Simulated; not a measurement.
# STh, Hartree-Fock: a self-consistent calculation at fixed positions

Program: an electronic-structure code (development build), plane waves with its own PAW datasets. The cell matches entry 1538652 of the Crystallography Open Database, at 1.039 times its volume per atom.

## Input

Lengths are in Å, energies in eV and positions fractional. Keys for the starting density, mixing and convergence are left out.

```yaml
crystal:
  lattice:
    - [0.0, 2.871951, 2.871951]
    - [2.871951, 0.0, 2.871951]
    - [2.871951, 2.871951, 0.0]
  atoms:
    - { symbol: S, position: [0.0, 0.0, 0.0] }
    - { symbol: Th, position: [0.5, 0.5, 0.5] }
kpoints:
  mp_grid: { grid: [3, 3, 3], shift: [0, 0, 0] }
magnetization:
  spin_polarized: false
scf:
  occupations: { method: gaussian, width: 0.0185 }
hamiltonian:
  pseudopotentials: { kind: paw }
  xc: hf
basis:
  ecutwfc: 420
```

## Result

The hybrid ran on the mesh above. Its free energy and density were then corrected to a 5×5×5 mesh, by adding the change that a PBE run showed between the two meshes.

- Free energy: -13967.8495 eV per cell, -6983.9247 eV per atom (its zero depends on the PAW datasets)
- Valence electrons: 18
- k-points at the start of the run: 4
- Spin: not polarised

Electrons near each atom are the smooth valence density's integral over a sphere (radii in Å: S 1.32, Th 1.40). The spheres may overlap, only waves up to 11 Å⁻¹ are summed, and the values aren't ionic charges.

| Atom | Electrons |
|---|---|
| S 1 | 5.68 |
| Th 2 | 8.38 |

Long-wave Fourier components of the smooth valence density, as its integral over the cell times exp(-iG·r), in electrons:

| h k l | d, Å | Re | Im |
|---|---|---|---|
| 0 0 1 | 3.316 | -1.33 | 0.00 |
| 0 1 0 | 3.316 | -1.33 | 0.00 |
| 1 0 0 | 3.316 | -1.33 | 0.00 |
| 1 1 1 | 3.316 | -1.33 | 0.00 |
| 0 1 1 | 2.872 | 5.71 | 0.00 |
| 1 0 1 | 2.872 | 5.71 | 0.00 |
| 1 1 0 | 2.872 | 5.71 | 0.00 |
| 0 1 -1 | 2.031 | 1.96 | 0.00 |
| 1 0 -1 | 2.031 | 1.96 | 0.00 |
| 1 1 2 | 2.031 | 1.96 | 0.00 |
| 1 2 1 | 2.031 | 1.96 | 0.00 |
| 1 -1 0 | 2.031 | 1.96 | 0.00 |
| 2 1 1 | 2.031 | 1.96 | 0.00 |
| 0 1 2 | 1.732 | -0.07 | 0.00 |

A later search on this cell and these settings reached a lower state, so the state above isn't the ground state.
